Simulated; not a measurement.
# Bi2V2O8, PBE +U: a self-consistent calculation at fixed positions

Program: an electronic-structure code (development build), plane waves with its own PAW datasets. The cell matches entry 9011741 of the Crystallography Open Database, at 1.004 times its volume per atom.

## Input

Lengths are in Å, energies in eV and positions fractional. Keys for the starting density, mixing and convergence are left out.

```yaml
crystal:
  lattice:
    - [-3.65647884, 3.65647884, 3.29648866]
    - [3.65647884, -3.65647884, 3.29648866]
    - [3.65647884, 3.65647884, -3.29648866]
  atoms:
    - { symbol: Bi, position: [0.875, 0.125, 0.75] }
    - { symbol: Bi, position: [0.125, 0.875, 0.25] }
    - { symbol: V, position: [0.625, 0.375, 0.25] }
    - { symbol: V, position: [0.375, 0.625, 0.75] }
    - { symbol: O, position: [0.28, 0.208, 0.072] }
    - { symbol: O, position: [0.208, 0.636, 0.928] }
    - { symbol: O, position: [0.636, 0.208, 0.428] }
    - { symbol: O, position: [0.208, 0.28, 0.572] }
    - { symbol: O, position: [0.72, 0.792, 0.928] }
    - { symbol: O, position: [0.792, 0.72, 0.428] }
    - { symbol: O, position: [0.364, 0.792, 0.572] }
    - { symbol: O, position: [0.792, 0.364, 0.072] }
kpoints:
  mp_grid: { grid: [4, 4, 4], shift: [0.5, 0.5, 0.5] }
magnetization:
  spin_polarized: true
scf:
  occupations: { method: gaussian, width: 0.1286 }
hamiltonian:
  pseudopotentials: { kind: paw }
  xc: pbe
  hubbard: { projectors: atomic, sites: [{ species: V, l: d, u_eff: 2.95 }] }
basis:
  ecutwfc: 420
```

## Result

- Free energy: -35153.9740 eV per cell, -2929.4978 eV per atom (its zero depends on the PAW datasets)
- Energy extrapolated to zero smearing: -35153.9740 eV per cell
- Valence electrons: 104
- k-points at the start of the run: 11
- Spin: collinear, with every site's spin moment under 0.01 μB

Electrons near each atom are the smooth valence density's integral over a sphere (radii in Å: Bi 1.40, V 1.40, O 0.95). The spheres may overlap, only waves up to 11 Å⁻¹ are summed, and the values aren't ionic charges.

| Atom | Electrons |
|---|---|
| Bi 1 | 12.45 |
| Bi 2 | 12.45 |
| V 3 | 14.89 |
| V 4 | 14.89 |
| O 5 | 5.71 |
| O 6 | 5.71 |
| O 7 | 5.71 |
| O 8 | 5.71 |
| O 9 | 5.71 |
| O 10 | 5.71 |
| O 11 | 5.71 |
| O 12 | 5.71 |

Long-wave Fourier components of the smooth valence density, as its integral over the cell times exp(-iG·r), in electrons:

| h k l | d, Å | Re | Im |
|---|---|---|---|
| 0 1 0 | 4.897 | -2.60 | 0.00 |
| 0 1 -1 | 4.897 | 2.60 | 0.00 |
| 1 0 0 | 4.897 | -2.60 | 0.00 |
| 1 0 -1 | 4.897 | -2.60 | 0.00 |
| 1 -1 1 | 3.656 | -44.5 | 0.00 |
| 1 -1 -1 | 3.656 | 44.5 | 0.00 |
| 1 -2 0 | 2.930 | 10.9 | 0.00 |
| 1 -2 1 | 2.930 | 10.9 | 0.00 |
| 0 1 1 | 2.930 | -10.9 | 0.00 |
| 0 1 -2 | 2.930 | 10.9 | 0.00 |
| 1 0 1 | 2.930 | 10.9 | 0.00 |
| 1 0 -2 | 2.930 | 10.9 | 0.00 |
| 2 -1 0 | 2.930 | 10.9 | 0.00 |
| 2 -1 -1 | 2.930 | -10.9 | 0.00 |

This state isn't known to be the ground state.
